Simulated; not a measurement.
# Cu2Rh4S8, revPBE: a self-consistent calculation at fixed positions

Program: an electronic-structure code (development build), plane waves with its own PAW datasets. The cell is strained, with displaced atoms. It was generated, and needn't be a real material.

## Input

Lengths are in Å, energies in eV and positions fractional. Keys for the starting density, mixing and convergence are left out.

```yaml
crystal:
  lattice:
    - [0.01496, 4.930351, 5.05692]
    - [4.962186, -0.015486, 5.087367]
    - [4.958476, 4.957088, -0.011776]
  atoms:
    - { symbol: Cu, position: [0.021644, 0.046374, 0.958377] }
    - { symbol: Cu, position: [0.311234, 0.228809, 0.240856] }
    - { symbol: Rh, position: [0.62855, 0.631932, 0.596402] }
    - { symbol: Rh, position: [0.1457, 0.643118, 0.619314] }
    - { symbol: Rh, position: [0.642622, 0.617942, 0.102823] }
    - { symbol: Rh, position: [0.665054, 0.156735, 0.612411] }
    - { symbol: S, position: [0.397696, 0.372059, 0.372711] }
    - { symbol: S, position: [0.404194, 0.885079, 0.84682] }
    - { symbol: S, position: [0.339361, 0.353803, 0.878686] }
    - { symbol: S, position: [0.893633, 0.41306, 0.862809] }
    - { symbol: S, position: [0.849247, 0.379357, 0.393469] }
    - { symbol: S, position: [0.834537, 0.890293, 0.863111] }
    - { symbol: S, position: [0.299237, 0.881345, 0.420214] }
    - { symbol: S, position: [0.916874, 0.847142, 0.375884] }
kpoints:
  mp_grid: { grid: [3, 3, 3], shift: [0.5, 0.5, 0.5] }
magnetization:
  spin_polarized: false
scf:
  occupations: { method: methfessel_paxton, width: 0.0296 }
  lower_state_search: "off"
hamiltonian:
  pseudopotentials: { kind: paw }
  xc: revpbe
basis:
  ecutwfc: 420
```

## Result

- Free energy: -46128.3658 eV per cell, -3294.8833 eV per atom (its zero depends on the PAW datasets)
- Energy extrapolated to zero smearing: -46128.3659 eV per cell
- Valence electrons: 154
- k-points at the start of the run: 14
- Spin: not polarised

Electrons near each atom are the smooth valence density's integral over a sphere (radii in Å: Cu 1.40, Rh 1.40, S 1.32). The spheres may overlap, only waves up to 11 Å⁻¹ are summed, and the values aren't ionic charges.

| Atom | Electrons |
|---|---|
| Cu 1 | 18.75 |
| Cu 2 | 18.96 |
| Rh 3 | 16.14 |
| Rh 4 | 16.78 |
| Rh 5 | 16.35 |
| Rh 6 | 16.67 |
| S 7 | 5.45 |
| S 8 | 5.35 |
| S 9 | 5.45 |
| S 10 | 5.56 |
| S 11 | 5.70 |
| S 12 | 5.55 |
| S 13 | 5.75 |
| S 14 | 5.26 |

Long-wave Fourier components of the smooth valence density, as its integral over the cell times exp(-iG·r), in electrons:

| h k l | d, Å | Re | Im |
|---|---|---|---|
| 0 1 0 | 5.784 | -3.13 | -1.81 |
| 0 0 1 | 5.779 | -6.76 | 8.68 |
| 1 1 1 | 5.761 | -9.81 | -3.84 |
| 1 0 0 | 5.738 | -5.93 | 3.82 |
| 1 1 0 | 5.078 | 5.29 | -4.19 |
| 0 1 1 | 4.953 | -0.59 | -3.56 |
| 1 0 1 | 4.951 | -0.14 | 7.75 |
| 0 1 -1 | 3.560 | 29.0 | -8.98 |
| 1 2 1 | 3.552 | 30.7 | -2.17 |
| 1 0 -1 | 3.539 | 27.5 | -12.1 |
| 2 1 1 | 3.530 | 25.2 | -16.9 |
| 1 1 2 | 3.506 | 30.9 | -14.6 |
| 1 -1 0 | 3.498 | 28.5 | -8.76 |
| 1 2 0 | 3.058 | 31.2 | 17.6 |

This state isn't known to be the ground state.
